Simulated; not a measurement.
# Ti2Fe4NO9, PBE: a self-consistent calculation at fixed positions

Program: an electronic-structure code (development build), plane waves with its own PAW datasets. The cell is a crystal's, with a point defect. It was generated, and needn't be a real material.

## Input

Lengths are in Å, energies in eV and positions fractional. Keys for the starting density, mixing and convergence are left out.

```yaml
crystal:
  lattice:
    - [3.830188, 0.069973, -0.001218]
    - [1.823143, -4.8715, -0.018463]
    - [0.003247, -0.036218, -9.872781]
  atoms:
    - { symbol: Ti, position: [0.211298, 0.611464, 0.751583] }
    - { symbol: Ti, position: [0.823041, 0.374508, 0.248108] }
    - { symbol: Fe, position: [0.110829, 0.739758, 0.437416] }
    - { symbol: Fe, position: [0.870755, 0.257501, 0.94387] }
    - { symbol: Fe, position: [0.88899, 0.25865, 0.562961] }
    - { symbol: Fe, position: [0.132591, 0.733218, 0.063692] }
    - { symbol: "N", position: [0.732998, 0.547668, 0.749965] }
    - { symbol: O, position: [0.270653, 0.458315, 0.248759] }
    - { symbol: O, position: [0.036493, 0.908813, 0.890185] }
    - { symbol: O, position: [0.942125, 0.085453, 0.38942] }
    - { symbol: O, position: [0.967105, 0.090495, 0.111302] }
    - { symbol: O, position: [0.047389, 0.901036, 0.613184] }
    - { symbol: O, position: [0.325966, 0.358408, 0.900954] }
    - { symbol: O, position: [0.671501, 0.634094, 0.402467] }
    - { symbol: O, position: [0.707103, 0.617218, 0.097714] }
    - { symbol: O, position: [0.306742, 0.37488, 0.591983] }
kpoints:
  mp_grid: { grid: [5, 4, 2], shift: [0.5, 0.5, 0.0] }
magnetization:
  spin_polarized: false
scf:
  occupations: { method: fermi_dirac }
  lower_state_search: "off"
hamiltonian:
  pseudopotentials: { kind: paw }
  xc: pbe
basis:
  ecutwfc: 420
```

## Result

- Free energy: -28411.1846 eV per cell, -1775.6990 eV per atom (its zero depends on the PAW datasets)
- Energy extrapolated to zero smearing: -28410.9110 eV per cell
- Valence electrons: 147
- k-points at the start of the run: 20
- Spin: not polarised

Electrons near each atom are the smooth valence density's integral over a sphere (radii in Å: Ti 1.40, Fe 1.40, N 1.02, O 0.95). The spheres may overlap, only waves up to 11 Å⁻¹ are summed, and the values aren't ionic charges.

| Atom | Electrons |
|---|---|
| Ti 1 | 12.08 |
| Ti 2 | 11.99 |
| Fe 3 | 16.31 |
| Fe 4 | 16.34 |
| Fe 5 | 16.17 |
| Fe 6 | 16.17 |
| N 7 | 4.80 |
| O 8 | 5.69 |
| O 9 | 5.68 |
| O 10 | 5.73 |
| O 11 | 5.74 |
| O 12 | 5.69 |
| O 13 | 5.64 |
| O 14 | 5.63 |
| O 15 | 5.67 |
| O 16 | 5.64 |

Long-wave Fourier components of the smooth valence density, as its integral over the cell times exp(-iG·r), in electrons:

| h k l | d, Å | Re | Im |
|---|---|---|---|
| 0 0 1 | 9.873 | 0.40 | -1.69 |
| 0 0 2 | 4.936 | 21.7 | -0.99 |
| 0 1 0 | 4.904 | -23.7 | -0.71 |
| 0 1 1 | 4.405 | 6.00 | -0.10 |
| 0 1 -1 | 4.379 | -6.82 | -2.03 |
| 1 0 0 | 3.612 | 51.4 | -1.46 |
| 1 1 0 | 3.522 | 46.4 | 1.63 |
| 0 1 2 | 3.492 | 15.2 | 0.91 |
| 0 1 -2 | 3.466 | 16.6 | -1.71 |
| 1 0 -1 | 3.394 | -8.02 | 2.01 |
| 1 0 1 | 3.390 | 5.94 | -1.49 |
| 1 1 1 | 3.321 | -3.98 | 0.16 |
| 1 1 -1 | 3.314 | 7.07 | -0.92 |
| 0 0 3 | 3.291 | 0.11 | 0.26 |

This state isn't known to be the ground state.
